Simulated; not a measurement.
# Rh2Nb, PBE: a self-consistent calculation at fixed positions

Program: an electronic-structure code (development build), plane waves with its own PAW datasets. The cell is a known structure type with other elements put in, then strained and with its atoms displaced. It was generated, and needn't be a real material.

## Input

Lengths are in Å, energies in eV and positions fractional. Keys for the starting density, mixing and convergence are left out.

```yaml
crystal:
  lattice:
    - [-0.070441, 0.037693, 3.815056]
    - [2.681458, 0.03363, -0.049938]
    - [1.42673, 4.070125, -1.892146]
  atoms:
    - { symbol: Rh, position: [0.349989, 0.639944, 0.684984] }
    - { symbol: Rh, position: [0.68754, 0.309363, 0.344367] }
    - { symbol: Nb, position: [0.998514, 0.021943, 0.976666] }
kpoints:
  mp_grid: { grid: [5, 7, 5], shift: [0.0, 0.0, 0.0] }
magnetization:
  spin_polarized: false
scf:
  occupations: { method: fermi_dirac }
  lower_state_search: "off"
hamiltonian:
  pseudopotentials: { kind: paw }
  xc: pbe
basis:
  ecutwfc: 420
```

## Result

- Free energy: -17358.6367 eV per cell, -5786.2122 eV per atom (its zero depends on the PAW datasets)
- Energy extrapolated to zero smearing: -17358.5844 eV per cell
- Valence electrons: 47
- k-points at the start of the run: 88
- Spin: not polarised

Electrons near each atom are the smooth valence density's integral over a sphere (radii in Å: Rh 1.40, Nb 1.40). The spheres may overlap, only waves up to 11 Å⁻¹ are summed, and the values aren't ionic charges.

| Atom | Electrons |
|---|---|
| Rh 1 | 16.73 |
| Rh 2 | 16.63 |
| Nb 3 | 11.82 |

Long-wave Fourier components of the smooth valence density, as its integral over the cell times exp(-iG·r), in electrons:

| h k l | d, Å | Re | Im |
|---|---|---|---|
| 0 0 1 | 4.071 | -3.64 | 2.46 |
| 1 0 0 | 3.480 | -3.71 | 1.47 |
| 1 0 -1 | 3.426 | -4.87 | -0.76 |
| 0 1 1 | 2.565 | -3.88 | -0.59 |
| 0 1 0 | 2.526 | -3.73 | -2.22 |
| 1 0 1 | 2.233 | 19.7 | -2.54 |
| 1 -1 -1 | 2.232 | 19.8 | -2.87 |
| 1 0 -2 | 2.190 | 19.3 | -0.22 |
| 1 1 0 | 2.155 | 19.0 | 0.08 |
| 0 0 2 | 2.035 | -3.60 | 2.50 |
| 1 -1 -2 | 1.965 | -2.35 | 0.01 |
| 1 -1 0 | 1.949 | -2.72 | 2.29 |
| 0 1 2 | 1.931 | 15.9 | 0.20 |
| 1 1 1 | 1.930 | -2.85 | 0.39 |

This state isn't known to be the ground state.
